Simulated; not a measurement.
# CuMg11O12, PBE: a self-consistent calculation at fixed positions

Program: an electronic-structure code (development build), plane waves with its own PAW datasets. The cell is a crystal's, with a point defect. It was generated, and needn't be a real material.

## Input

Lengths are in Å, energies in eV and positions fractional. Keys for the starting density, mixing and convergence are left out.

```yaml
crystal:
  lattice:
    - [0.0, 4.20235582, 4.20235582]
    - [4.20235582, 0.0, 4.20235582]
    - [6.30353373, 6.30353373, 0.0]
  atoms:
    - { symbol: Cu, position: [0.0, 0.0, 0.0], spin: -2.0 }
    - { symbol: Mg, position: [0.0, 0.0, 0.333333333] }
    - { symbol: Mg, position: [0.0, 0.0, 0.666666667] }
    - { symbol: Mg, position: [0.0, 0.5, 0.0] }
    - { symbol: Mg, position: [0.0, 0.5, 0.333333333] }
    - { symbol: Mg, position: [0.0, 0.5, 0.666666667] }
    - { symbol: Mg, position: [0.5, 0.0, 0.0] }
    - { symbol: Mg, position: [0.5, 0.0, 0.333333333] }
    - { symbol: Mg, position: [0.5, 0.0, 0.666666667] }
    - { symbol: Mg, position: [0.5, 0.5, 0.0] }
    - { symbol: Mg, position: [0.5, 0.5, 0.333333333] }
    - { symbol: Mg, position: [0.5, 0.5, 0.666666667] }
    - { symbol: O, position: [0.25, 0.25, 0.166666667] }
    - { symbol: O, position: [0.25, 0.25, 0.5] }
    - { symbol: O, position: [0.25, 0.25, 0.833333333] }
    - { symbol: O, position: [0.25, 0.75, 0.166666667] }
    - { symbol: O, position: [0.25, 0.75, 0.5] }
    - { symbol: O, position: [0.25, 0.75, 0.833333333] }
    - { symbol: O, position: [0.75, 0.25, 0.166666667] }
    - { symbol: O, position: [0.75, 0.25, 0.5] }
    - { symbol: O, position: [0.75, 0.25, 0.833333333] }
    - { symbol: O, position: [0.75, 0.75, 0.166666667] }
    - { symbol: O, position: [0.75, 0.75, 0.5] }
    - { symbol: O, position: [0.75, 0.75, 0.833333333] }
kpoints:
  mp_grid: { grid: [4, 4, 3], shift: [0.5, 0.5, 0.0] }
magnetization:
  spin_polarized: true
scf:
  occupations: { method: fermi_dirac, width: 0.0937 }
hamiltonian:
  pseudopotentials: { kind: paw }
  xc: pbe
basis:
  ecutwfc: 420
```

## Result

- Free energy: -34625.9756 eV per cell, -1442.7490 eV per atom (its zero depends on the PAW datasets)
- Valence electrons: 201
- Spin: collinear

Electrons near each atom are the smooth valence density's integral over a sphere (radii in Å: Cu 1.40, Mg 1.40, O 0.95). The spheres may overlap, only waves up to 11 Å⁻¹ are summed, and the values aren't ionic charges. The spin moments are the program's own, from other spheres that don't overlap.

| Atom | Electrons | Spin moment, μB |
|---|---|---|
| Cu 1 | 18.84 | -0.62 |
| Mg 2 | 9.75 | 0.00 |
| Mg 3 | 9.75 | 0.00 |
| Mg 4 | 9.74 | 0.00 |
| Mg 5 | 9.75 | 0.00 |
| Mg 6 | 9.75 | 0.00 |
| Mg 7 | 9.74 | 0.00 |
| Mg 8 | 9.75 | 0.00 |
| Mg 9 | 9.75 | 0.00 |
| Mg 10 | 9.75 | 0.00 |
| Mg 11 | 9.77 | 0.00 |
| Mg 12 | 9.77 | 0.00 |
| O 13 | 5.80 | 0.00 |
| O 14 | 5.80 | 0.00 |
| O 15 | 5.77 | -0.06 |
| O 16 | 5.77 | -0.06 |
| O 17 | 5.79 | 0.00 |
| O 18 | 5.77 | -0.06 |
| O 19 | 5.77 | -0.06 |
| O 20 | 5.79 | 0.00 |
| O 21 | 5.77 | -0.06 |
| O 22 | 5.77 | -0.06 |
| O 23 | 5.80 | 0.00 |
| O 24 | 5.80 | 0.00 |

Long-wave Fourier components of the smooth valence density, as its integral over the cell times exp(-iG·r), in electrons:

| h k l | d, Å | Re | Im |
|---|---|---|---|
| 0 0 1 | 7.279 | 8.74 | 0.00 |
| 1 1 1 | 5.147 | 8.46 | 0.00 |
| 0 1 0 | 4.853 | 8.40 | 0.00 |
| 1 0 0 | 4.853 | 8.40 | 0.00 |
| 0 1 1 | 4.853 | 8.37 | 0.00 |
| 1 0 1 | 4.853 | 8.37 | 0.00 |
| 1 1 0 | 4.202 | 8.14 | 0.00 |
| 1 1 2 | 4.202 | 8.19 | 0.00 |
| 0 0 2 | 3.639 | 7.92 | 0.00 |
| 0 1 -1 | 3.531 | 7.84 | 0.00 |
| 1 0 -1 | 3.531 | 7.84 | 0.00 |
| 0 1 2 | 3.531 | 7.77 | 0.00 |
| 1 0 2 | 3.531 | 7.77 | 0.00 |
| 1 1 -1 | 2.971 | 7.31 | 0.00 |

This state isn't known to be the ground state.
